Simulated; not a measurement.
# Gd2Ru6B4, r2SCAN: a self-consistent calculation at fixed positions

Program: an electronic-structure code (development build), plane waves with its own PAW datasets. The cell is a slab in vacuum. It was generated, and needn't be a real material.

## Input

Lengths are in Å, energies in eV and positions fractional. Keys for the starting density, mixing and convergence are left out.

```yaml
crystal:
  lattice:
    - [5.642353, 0.0, 0.0]
    - [-2.972912, 4.670548, 0.0]
    - [0.0, 0.0, 13.336437]
  atoms:
    - { symbol: Gd, position: [0.9938, 0.985006, 0.051232] }
    - { symbol: Gd, position: [0.992186, 0.933579, 0.27885] }
    - { symbol: Ru, position: [0.491914, 0.96102, 0.166327] }
    - { symbol: Ru, position: [0.521116, 0.935676, 0.396294] }
    - { symbol: Ru, position: [0.496179, 0.458126, 0.174787] }
    - { symbol: Ru, position: [0.522884, 0.432551, 0.388824] }
    - { symbol: Ru, position: [0.016605, 0.488637, 0.166697] }
    - { symbol: Ru, position: [0.005904, 0.417544, 0.39381] }
    - { symbol: B, position: [0.328891, 0.655389, 0.057533] }
    - { symbol: B, position: [0.351739, 0.615406, 0.281218] }
    - { symbol: B, position: [0.664561, 0.309222, 0.053884] }
    - { symbol: B, position: [0.702313, 0.302167, 0.281201] }
kpoints:
  mp_grid: { grid: [4, 4, 1], shift: [0.0, 0.5, 0.0] }
magnetization:
  spin_polarized: false
scf:
  occupations: { method: fermi_dirac, width: 0.0494 }
  lower_state_search: standard
hamiltonian:
  pseudopotentials: { kind: paw }
  xc: r2scan
basis:
  ecutwfc: 500
```

## Result

- Free energy: -54641.8019 eV per cell, -4553.4835 eV per atom (its zero depends on the PAW datasets)
- Energy extrapolated to zero smearing: -54641.7188 eV per cell
- Valence electrons: 144
- k-points at the start of the run: 8
- Spin: not polarised

Electrons near each atom are the smooth valence density's integral over a sphere (radii in Å: Gd 1.40, Ru 1.40, B 1.15). The spheres may overlap, only waves up to 11 Å⁻¹ are summed, and the values aren't ionic charges.

| Atom | Electrons |
|---|---|
| Gd 1 | 15.80 |
| Gd 2 | 15.91 |
| Ru 3 | 15.57 |
| Ru 4 | 15.12 |
| Ru 5 | 15.47 |
| Ru 6 | 15.17 |
| Ru 7 | 15.57 |
| Ru 8 | 15.17 |
| B 9 | 2.71 |
| B 10 | 3.18 |
| B 11 | 2.51 |
| B 12 | 3.19 |

Long-wave Fourier components of the smooth valence density, as its integral over the cell times exp(-iG·r), in electrons:

| h k l | d, Å | Re | Im |
|---|---|---|---|
| 0 0 1 | 13.336 | 3.72 | -100 |
| 0 0 2 | 6.668 | -16.1 | -0.02 |
| 1 -1 0 | 4.899 | -1.28 | 3.44 |
| 1 0 0 | 4.760 | -1.75 | 2.31 |
| 0 1 0 | 4.670 | -1.54 | -1.55 |
| 1 -1 1 | 4.598 | 11.8 | -1.46 |
| 1 -1 -1 | 4.598 | 9.97 | -6.57 |
| 1 0 1 | 4.483 | 13.5 | 0.59 |
| 1 0 -1 | 4.483 | 11.5 | -6.90 |
| 0 0 3 | 4.446 | -1.93 | -31.9 |
| 0 1 1 | 4.408 | 11.5 | 8.94 |
| 0 1 -1 | 4.408 | 11.4 | 0.10 |
| 1 -1 2 | 3.948 | -2.47 | 2.67 |
| 1 -1 -2 | 3.948 | 3.58 | 6.31 |

This state isn't known to be the ground state.
